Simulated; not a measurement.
# Li2CaF8Zr, r2SCAN: a self-consistent calculation at fixed positions

Program: an electronic-structure code (development build), plane waves with its own PAW datasets. The cell is a known structure type with other elements put in, at an estimated volume. It was generated, and needn't be a real material.

## Input

Lengths are in Å, energies in eV and positions fractional. Keys for the starting density, mixing and convergence are left out.

```yaml
crystal:
  lattice:
    - [0.0, 5.055262, 0.0]
    - [5.055262, 0.0, 0.0]
    - [2.527631, 2.527631, -5.209802]
  atoms:
    - { symbol: Li, position: [0.5, 0.5, 0.0] }
    - { symbol: Ca, position: [0.0, 0.0, 0.0] }
    - { symbol: F, position: [0.557, 0.6979, 0.1796] }
    - { symbol: F, position: [0.3021, 0.7366, 0.8204] }
    - { symbol: F, position: [0.2634, 0.1225, 0.1796] }
    - { symbol: F, position: [0.8775, 0.443, 0.8204] }
    - { symbol: F, position: [0.0072, 0.609, 0.3592] }
    - { symbol: F, position: [0.391, 0.3664, 0.6408] }
    - { symbol: F, position: [0.6336, 0.0318, 0.3592] }
    - { symbol: F, position: [0.9682, 0.9928, 0.6408] }
    - { symbol: Zr, position: [0.25, 0.75, 0.5] }
    - { symbol: Li, position: [0.75, 0.25, 0.5] }
kpoints:
  mp_grid: { grid: [4, 4, 4], shift: [0.0, 0.0, 0.0] }
magnetization:
  spin_polarized: false
scf:
  occupations: { method: cold, width: 0.0629 }
  lower_state_search: "off"
hamiltonian:
  pseudopotentials: { kind: paw }
  xc: r2scan
basis:
  ecutwfc: 500
```

## Result

- Free energy: -12927.8826 eV per cell, -1077.3236 eV per atom (its zero depends on the PAW datasets)
- Energy extrapolated to zero smearing: -12927.8826 eV per cell
- Valence electrons: 84
- k-points at the start of the run: 14
- Spin: not polarised

Electrons near each atom are the smooth valence density's integral over a sphere (radii in Å: Li 1.40, Ca 1.40, F 0.96, Zr 1.40). The spheres may overlap, only waves up to 11 Å⁻¹ are summed, and the values aren't ionic charges.

| Atom | Electrons |
|---|---|
| Li 1 | 3.87 |
| Ca 2 | 8.57 |
| F 3 | 6.80 |
| F 4 | 6.80 |
| F 5 | 6.80 |
| F 6 | 6.80 |
| F 7 | 6.80 |
| F 8 | 6.80 |
| F 9 | 6.80 |
| F 10 | 6.80 |
| Zr 11 | 10.37 |
| Li 12 | 3.82 |

Long-wave Fourier components of the smooth valence density, as the integral over the cell of the density times exp(-iG·r), in electrons:

| h k l | d, Å | Re | Im |
|---|---|---|---|
| 0 0 1 | 5.210 | -6.39 | 0.00 |
| 0 1 0 | 4.548 | 4.51 | 9.96 |
| 0 1 1 | 4.548 | 4.51 | -9.96 |
| 1 0 0 | 4.548 | 4.51 | -9.96 |
| 1 0 1 | 4.548 | 4.51 | 9.96 |
| 1 1 1 | 3.575 | -1.57 | 0.00 |
| 1 -1 0 | 3.575 | -1.57 | 0.00 |
| 1 1 0 | 2.947 | 12.3 | -0.19 |
| 1 1 2 | 2.947 | 12.3 | 0.19 |
| 1 -1 1 | 2.947 | 12.3 | -0.19 |
| 1 -1 -1 | 2.947 | 12.3 | 0.19 |
| 0 1 2 | 2.863 | -2.48 | -5.76 |
| 0 1 -1 | 2.863 | -2.48 | 5.76 |
| 1 0 2 | 2.863 | -2.48 | 5.76 |

This state isn't known to be the ground state.
